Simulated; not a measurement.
# Ge3Yb3Ag3, r2SCAN: a self-consistent calculation at fixed positions

Program: an electronic-structure code (development build), plane waves with its own PAW datasets. The cell is strained, with displaced atoms. It was generated, and needn't be a real material.

## Input

Lengths are in Å, energies in eV and positions fractional. Keys for the starting density, mixing and convergence are left out.

```yaml
crystal:
  lattice:
    - [7.255088, 0.02076, -0.052407]
    - [-3.609565, 6.155155, -0.047566]
    - [-0.030755, -0.049989, 4.071806]
  atoms:
    - { symbol: Ge, position: [0.999099, 0.998687, 0.007957] }
    - { symbol: Yb, position: [0.57234, 0.002101, 0.015991] }
    - { symbol: Yb, position: [0.409258, 0.41878, 0.010742] }
    - { symbol: Yb, position: [0.000796, 0.577671, 0.988075] }
    - { symbol: Ge, position: [0.350253, 0.671412, 0.488976] }
    - { symbol: Ge, position: [0.667982, 0.343225, 0.496829] }
    - { symbol: Ag, position: [0.267804, 0.003622, 0.494532] }
    - { symbol: Ag, position: [0.765022, 0.752889, 0.48401] }
    - { symbol: Ag, position: [0.008763, 0.2485, 0.497421] }
kpoints:
  mp_grid: { grid: [3, 3, 5], shift: [0.0, 0.5, 0.0] }
magnetization:
  spin_polarized: false
scf:
  occupations: { method: fermi_dirac, width: 0.0148 }
  lower_state_search: standard
hamiltonian:
  pseudopotentials: { kind: paw }
  xc: r2scan
basis:
  ecutwfc: 500
```

## Result

- Free energy: -77142.8984 eV per cell, -8571.4332 eV per atom (its zero depends on the PAW datasets)
- Energy extrapolated to zero smearing: -77142.8936 eV per cell
- Valence electrons: 171
- k-points at the start of the run: 23
- Spin: not polarised

Electrons near each atom are the smooth valence density's integral over a sphere (radii in Å: Ge 1.40, Yb 1.40, Ag 1.40). The spheres may overlap, only waves up to 11 Å⁻¹ are summed, and the values aren't ionic charges.

| Atom | Electrons |
|---|---|
| Ge 1 | 13.01 |
| Yb 2 | 22.06 |
| Yb 3 | 22.06 |
| Yb 4 | 22.04 |
| Ge 5 | 13.13 |
| Ge 6 | 13.12 |
| Ag 7 | 18.18 |
| Ag 8 | 18.20 |
| Ag 9 | 18.15 |

Long-wave Fourier components of the smooth valence density, as its integral over the cell times exp(-iG·r), in electrons:

| h k l | d, Å | Re | Im |
|---|---|---|---|
| 1 0 0 | 6.267 | -0.25 | -2.34 |
| 1 -1 0 | 6.237 | 1.01 | -0.69 |
| 0 1 0 | 6.164 | 0.91 | -0.39 |
| 0 0 1 | 4.071 | 0.64 | -5.64 |
| 2 -1 0 | 3.627 | 2.86 | -3.65 |
| 1 1 0 | 3.584 | -8.14 | 3.96 |
| 1 -2 0 | 3.567 | -6.32 | 3.66 |
| 1 0 -1 | 3.453 | -5.47 | -5.37 |
| 0 1 -1 | 3.435 | -6.78 | 1.89 |
| 1 -1 -1 | 3.409 | -9.09 | 3.49 |
| 1 -1 1 | 3.408 | -5.98 | -0.96 |
| 1 0 1 | 3.376 | -4.14 | 1.93 |
| 0 1 1 | 3.360 | -5.90 | -3.01 |
| 2 0 0 | 3.134 | 23.3 | 6.86 |

This state isn't known to be the ground state.
